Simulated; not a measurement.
# Bi4Eu2, PBE: a self-consistent calculation at fixed positions

Program: an electronic-structure code (development build), plane waves with its own PAW datasets. The cell is a known structure type with other elements put in, then strained and with its atoms displaced. It was generated, and needn't be a real material.

## Input

Lengths are in Å, energies in eV and positions fractional. Keys for the starting density, mixing and convergence are left out.

```yaml
crystal:
  lattice:
    - [4.575646, 0.009367, 0.015049]
    - [0.009367, 4.604723, -0.015065]
    - [0.030159, -0.030192, 9.269082]
  atoms:
    - { symbol: Bi, position: [0.008171, 0.987903, 0.993171] }
    - { symbol: Bi, position: [0.507634, 0.611679, 0.998375] }
    - { symbol: Bi, position: [0.580246, 0.048806, 0.657099] }
    - { symbol: Bi, position: [0.929433, 0.426406, 0.351907] }
    - { symbol: Eu, position: [0.509746, 0.95537, 0.263472] }
    - { symbol: Eu, position: [0.074652, 0.451854, 0.730576] }
kpoints:
  mp_grid: { grid: [4, 4, 2], shift: [0.5, 0.5, 0.0] }
magnetization:
  spin_polarized: false
scf:
  occupations: { method: fermi_dirac }
  lower_state_search: "off"
hamiltonian:
  pseudopotentials: { kind: paw }
  xc: pbe
basis:
  ecutwfc: 420
```

## Result

- Free energy: -67107.8584 eV per cell, -11184.6431 eV per atom (its zero depends on the PAW datasets)
- Energy extrapolated to zero smearing: -67107.0218 eV per cell
- Valence electrons: 94
- k-points at the start of the run: 16
- Spin: not polarised

Electrons near each atom are the smooth valence density's integral over a sphere (radii in Å: Bi 1.40, Eu 1.40). The spheres may overlap, only waves up to 11 Å⁻¹ are summed, and the values aren't ionic charges.

| Atom | Electrons |
|---|---|
| Bi 1 | 12.96 |
| Bi 2 | 12.99 |
| Bi 3 | 12.90 |
| Bi 4 | 12.88 |
| Eu 5 | 14.79 |
| Eu 6 | 14.77 |

Long-wave Fourier components of the smooth valence density, as its integral over the cell times exp(-iG·r), in electrons:

| h k l | d, Å | Re | Im |
|---|---|---|---|
| 0 0 1 | 9.269 | 8.49 | 1.12 |
| 0 0 2 | 4.634 | -10.6 | 0.66 |
| 0 1 0 | 4.605 | 3.33 | -0.64 |
| 1 0 0 | 4.575 | -1.03 | 5.14 |
| 0 1 -1 | 4.135 | -2.85 | 19.1 |
| 1 0 1 | 4.114 | 4.68 | 2.98 |
| 0 1 1 | 4.113 | 8.67 | 5.29 |
| 1 0 -1 | 4.092 | -6.50 | -12.7 |
| 0 1 -2 | 3.277 | 0.76 | 19.1 |
| 1 0 2 | 3.267 | 1.05 | 12.2 |
| 0 1 2 | 3.256 | 0.73 | -1.83 |
| 1 1 0 | 3.252 | -16.3 | -6.74 |
| 1 0 -2 | 3.245 | 2.82 | -9.93 |
| 1 -1 0 | 3.239 | -18.4 | 16.6 |

This state isn't known to be the ground state.
